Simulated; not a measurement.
# Y2Zn4, a composed functional: a self-consistent calculation at fixed positions

Program: an electronic-structure code (development build), plane waves with its own PAW datasets. The cell is a known structure type with other elements put in, then strained and with its atoms displaced. It was generated, and needn't be a real material.

## Input

Lengths are in Å, energies in eV and positions fractional. Keys for the starting density, mixing and convergence are left out.

```yaml
crystal:
  lattice:
    - [-2.33659, 3.803864, 3.828058]
    - [4.678412, -0.000288, 0.003484]
    - [2.336121, 3.812081, -3.836536]
  atoms:
    - { symbol: "Y", position: [0.3089, 0.045038, 0.193948] }
    - { symbol: "Y", position: [0.669508, 0.909829, 0.810624] }
    - { symbol: Zn, position: [0.259082, 0.339421, 0.583011] }
    - { symbol: Zn, position: [0.917291, 0.374699, 0.219838] }
    - { symbol: Zn, position: [0.727462, 0.659052, 0.389309] }
    - { symbol: Zn, position: [0.113912, 0.637862, 0.779124] }
kpoints:
  mp_grid: { grid: [4, 5, 4], shift: [0.0, 0.0, 0.5] }
magnetization:
  spin_polarized: false
scf:
  occupations: { method: fermi_dirac }
  lower_state_search: "off"
hamiltonian:
  pseudopotentials: { kind: paw }
  xc: { exchange: { rpw86: 0.24, pbe: 0.76 }, correlation: pbe }
basis:
  ecutwfc: 420
```

## Result

- Free energy: -21021.9649 eV per cell, -3503.6608 eV per atom (its zero depends on the PAW datasets)
- Energy extrapolated to zero smearing: -21021.8919 eV per cell
- Valence electrons: 70
- k-points at the start of the run: 40
- Spin: not polarised

Electrons near each atom are the smooth valence density's integral over a sphere (radii in Å: Y 1.40, Zn 1.40). The spheres may overlap, only waves up to 11 Å⁻¹ are summed, and the values aren't ionic charges.

| Atom | Electrons |
|---|---|
| Y 1 | 8.74 |
| Y 2 | 8.72 |
| Zn 3 | 11.22 |
| Zn 4 | 11.24 |
| Zn 5 | 11.18 |
| Zn 6 | 11.22 |

Long-wave Fourier components of the smooth valence density, as its integral over the cell times exp(-iG·r), in electrons:

| h k l | d, Å | Re | Im |
|---|---|---|---|
| 0 0 1 | 5.410 | -7.43 | -1.60 |
| 1 0 0 | 5.398 | 8.06 | -2.28 |
| 0 1 0 | 3.996 | -11.2 | 2.26 |
| 1 -1 -1 | 3.991 | -3.94 | 0.15 |
| 1 -1 0 | 3.987 | -1.81 | 1.77 |
| 0 1 1 | 3.986 | 0.57 | 2.13 |
| 1 0 -1 | 3.834 | -7.98 | 2.01 |
| 1 0 1 | 3.808 | 12.8 | -0.41 |
| 0 1 -1 | 2.767 | 15.5 | 0.68 |
| 1 1 0 | 2.763 | -21.6 | -1.79 |
| 1 -1 -2 | 2.763 | 18.0 | -0.90 |
| 2 -1 -1 | 2.760 | -16.6 | -0.55 |
| 1 -1 1 | 2.759 | -24.1 | -1.23 |
| 0 1 2 | 2.757 | -18.4 | -3.98 |

This state isn't known to be the ground state.
